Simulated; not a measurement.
# As8Zn8, PBE: a self-consistent calculation at fixed positions

Program: an electronic-structure code (development build), plane waves with its own PAW datasets. The cell is a slab in vacuum. It was generated, and needn't be a real material.

## Input

Lengths are in Å, energies in eV and positions fractional. Keys for the starting density, mixing and convergence are left out.

```yaml
crystal:
  lattice:
    - [7.266049, 0.0, 0.0]
    - [0.086143, -5.884109, 0.0]
    - [0.0, 0.0, 20.435708]
  atoms:
    - { symbol: As, position: [0.050926, 0.106592, 0.13199] }
    - { symbol: As, position: [0.936409, 0.340022, 0.319812] }
    - { symbol: As, position: [0.453864, 0.613567, 0.053709] }
    - { symbol: As, position: [0.580238, 0.778684, 0.245386] }
    - { symbol: As, position: [0.974438, 0.833999, 0.058007] }
    - { symbol: As, position: [0.056004, 0.583298, 0.233582] }
    - { symbol: As, position: [0.565656, 0.342794, 0.128048] }
    - { symbol: As, position: [0.45008, 0.103957, 0.311483] }
    - { symbol: Zn, position: [0.63838, 0.501356, 0.322622] }
    - { symbol: Zn, position: [0.373383, 0.966209, 0.139754] }
    - { symbol: Zn, position: [0.870779, 0.017203, 0.219383] }
    - { symbol: Zn, position: [0.153063, 0.465806, 0.061795] }
    - { symbol: Zn, position: [0.365457, 0.371393, 0.226313] }
    - { symbol: Zn, position: [0.635028, 0.045521, 0.041521] }
    - { symbol: Zn, position: [0.148817, 0.917261, 0.326056] }
    - { symbol: Zn, position: [0.890914, 0.515749, 0.152303] }
kpoints:
  mp_grid: { grid: [3, 3, 1], shift: [0.5, 0.0, 0.0] }
magnetization:
  spin_polarized: false
scf:
  occupations: { method: cold, width: 0.027 }
  lower_state_search: "off"
hamiltonian:
  pseudopotentials: { kind: paw }
  xc: pbe
basis:
  ecutwfc: 420
```

## Result

- Free energy: -65397.4466 eV per cell, -4087.3404 eV per atom (its zero depends on the PAW datasets)
- Energy extrapolated to zero smearing: -65397.4466 eV per cell
- Valence electrons: 216
- k-points at the start of the run: 5
- Spin: not polarised

Electrons near each atom are the smooth valence density's integral over a sphere (radii in Å: As 1.40, Zn 1.40). The spheres may overlap, only waves up to 11 Å⁻¹ are summed, and the values aren't ionic charges.

| Atom | Electrons |
|---|---|
| As 1 | 14.33 |
| As 2 | 13.99 |
| As 3 | 14.05 |
| As 4 | 14.06 |
| As 5 | 14.07 |
| As 6 | 14.32 |
| As 7 | 14.19 |
| As 8 | 14.01 |
| Zn 9 | 11.29 |
| Zn 10 | 11.12 |
| Zn 11 | 11.22 |
| Zn 12 | 11.23 |
| Zn 13 | 11.29 |
| Zn 14 | 10.95 |
| Zn 15 | 10.95 |
| Zn 16 | 11.56 |

Long-wave Fourier components of the smooth valence density, as its integral over the cell times exp(-iG·r), in electrons:

| h k l | d, Å | Re | Im |
|---|---|---|---|
| 0 0 1 | 20.436 | 68.5 | -160 |
| 0 0 2 | 10.218 | -51.1 | -55.2 |
| 1 0 0 | 7.265 | 0.88 | 0.10 |
| 1 0 1 | 6.846 | 0.96 | -4.82 |
| 1 0 -1 | 6.846 | -0.72 | -0.07 |
| 0 0 3 | 6.812 | 15.7 | -8.81 |
| 1 0 2 | 5.921 | -6.48 | -7.87 |
| 1 0 -2 | 5.921 | 0.82 | 1.35 |
| 0 1 0 | 5.884 | -4.50 | -4.19 |
| 0 1 1 | 5.654 | -9.33 | 12.3 |
| 0 1 -1 | 5.654 | 6.90 | 3.52 |
| 0 0 4 | 5.109 | -0.95 | -56.7 |
| 0 1 2 | 5.099 | 6.93 | 12.1 |
| 0 1 -2 | 5.099 | 0.55 | 7.93 |

This state isn't known to be the ground state.
